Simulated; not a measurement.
# GeSe4Os2Zn, PBE: a self-consistent calculation at fixed positions

Program: an electronic-structure code (development build), plane waves with its own PAW datasets. The cell is a known structure type with other elements put in, at an estimated volume. It was generated, and needn't be a real material.

## Input

Lengths are in Å, energies in eV and positions fractional. Keys for the starting density, mixing and convergence are left out.

```yaml
crystal:
  lattice:
    - [0.0, 5.669699, 0.0]
    - [5.669699, 0.0, 0.0]
    - [2.834849, 2.834849, -5.650461]
  atoms:
    - { symbol: Ge, position: [0.5, 0.5, 0.0] }
    - { symbol: Se, position: [0.6301, 0.6301, 0.2572] }
    - { symbol: Se, position: [0.3699, 0.8873, 0.7428] }
    - { symbol: Se, position: [0.1127, 0.1127, 0.2572] }
    - { symbol: Se, position: [0.8873, 0.3699, 0.7428] }
    - { symbol: Os, position: [0.75, 0.25, 0.5], spin: 2, spin_axis: [0.80413, 0.18706, 0.56425] }
    - { symbol: Os, position: [0.25, 0.75, 0.5], spin: 2, spin_axis: [0.91531, -0.33314, 0.22634] }
    - { symbol: Zn, position: [0.0, 0.0, 0.0] }
kpoints:
  mp_grid: { grid: [4, 4, 3], shift: [0.5, 0.5, 0.0] }
magnetization:
  noncollinear: true
  spin_orbit: false
scf:
  occupations: { method: fermi_dirac }
hamiltonian:
  pseudopotentials: { kind: paw }
  xc: pbe
basis:
  ecutwfc: 420
```

## Result

- Free energy: -52257.0042 eV per cell, -6532.1255 eV per atom (its zero depends on the PAW datasets)
- Energy extrapolated to zero smearing: -52256.9448 eV per cell
- Valence electrons: 122
- k-points at the start of the run: 16
- Spin: spinor wavefunctions, with every site's spin moment under 0.01 μB

Electrons near each atom are the smooth valence density's integral over a sphere (radii in Å: Ge 1.40, Se 1.40, Os 1.40, Zn 1.40). The spheres may overlap, only waves up to 11 Å⁻¹ are summed, and the values aren't ionic charges.

| Atom | Electrons |
|---|---|
| Ge 1 | 12.82 |
| Se 2 | 15.25 |
| Se 3 | 15.25 |
| Se 4 | 15.25 |
| Se 5 | 15.25 |
| Os 6 | 14.83 |
| Os 7 | 14.83 |
| Zn 8 | 11.44 |

Long-wave Fourier components of the smooth valence density, as its integral over the cell times exp(-iG·r), in electrons:

| h k l | d, Å | Re | Im |
|---|---|---|---|
| 0 0 1 | 5.651 | -6.68 | 0.00 |
| 0 1 0 | 5.068 | 0.49 | 0.00 |
| 0 1 1 | 5.068 | 0.49 | 0.00 |
| 1 0 0 | 5.068 | 0.49 | 0.00 |
| 1 0 1 | 5.068 | 0.49 | 0.00 |
| 1 1 1 | 4.009 | -2.23 | 0.00 |
| 1 -1 0 | 4.009 | -2.23 | 0.00 |
| 1 1 0 | 3.270 | 38.5 | -45.5 |
| 1 1 2 | 3.270 | 38.5 | 45.5 |
| 1 -1 1 | 3.270 | 38.5 | -45.5 |
| 1 -1 -1 | 3.270 | 38.5 | 45.5 |
| 0 1 2 | 3.138 | -3.05 | 0.00 |
| 0 1 -1 | 3.138 | -3.05 | 0.00 |
| 1 0 2 | 3.138 | -3.05 | 0.00 |

This state isn't known to be the ground state.
